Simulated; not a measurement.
# NBC, a composed functional: a self-consistent calculation at fixed positions

Program: an electronic-structure code (development build), plane waves with its own PAW datasets. The cell is a known structure type with other elements put in, at an estimated volume. It was generated, and needn't be a real material.

## Input

Lengths are in Å, energies in eV and positions fractional. Keys for the starting density, mixing and convergence are left out.

```yaml
crystal:
  lattice:
    - [0.0, 1.921597, 1.921597]
    - [1.921597, 0.0, 1.921597]
    - [1.921597, 1.921597, 0.0]
  atoms:
    - { symbol: "N", position: [0.25, 0.25, 0.25] }
    - { symbol: B, position: [0.0, 0.0, 0.0] }
    - { symbol: C, position: [0.75, 0.75, 0.75] }
kpoints:
  mp_grid: { grid: [5, 5, 5], shift: [0, 0, 0] }
magnetization:
  spin_polarized: false
scf:
  occupations: { method: fermi_dirac }
hamiltonian:
  pseudopotentials: { kind: paw }
  xc:
    exchange: pbe
    correlation: pbe
    exx: { coeff: 0.261, omega: 0.325 }
basis:
  ecutwfc: 420
```

## Result

The hybrid ran on the mesh above. Its free energy and density were then corrected to a 8×8×8 mesh, by adding the change that a PBE run showed between the two meshes.

- Free energy: -780.2341 eV per cell, -260.0780 eV per atom (its zero depends on the PAW datasets)
- Valence electrons: 12
- k-points at the start of the run: 10
- Spin: not polarised

Electrons near each atom are the smooth valence density's integral over a sphere (radii in Å: N 1.02, B 1.15, C 1.06). The spheres may overlap, only waves up to 11 Å⁻¹ are summed, and the values aren't ionic charges.

| Atom | Electrons |
|---|---|
| N 1 | 5.35 |
| B 2 | 4.90 |
| C 3 | 4.52 |

Long-wave Fourier components of the smooth valence density, as the integral over the cell of the density times exp(-iG·r), in electrons:

| h k l | d, Å | Re | Im |
|---|---|---|---|
| 0 0 1 | 2.219 | 0.79 | -0.83 |
| 0 1 0 | 2.219 | 0.79 | -0.83 |
| 1 0 0 | 2.219 | 0.79 | -0.83 |
| 1 1 1 | 2.219 | 0.79 | 0.83 |
| 0 1 1 | 1.922 | -2.66 | 0.00 |
| 1 0 1 | 1.922 | -2.66 | 0.00 |
| 1 1 0 | 1.922 | -2.66 | 0.00 |
| 1 1 2 | 1.359 | 1.08 | 0.00 |
| 1 -1 0 | 1.359 | 1.08 | 0.00 |
| 0 1 -1 | 1.359 | 1.08 | 0.00 |
| 1 0 -1 | 1.359 | 1.08 | 0.00 |
| 1 2 1 | 1.359 | 1.08 | 0.00 |
| 2 1 1 | 1.359 | 1.08 | 0.00 |
| 1 -1 1 | 1.159 | -0.14 | -0.33 |

This state isn't known to be the ground state.
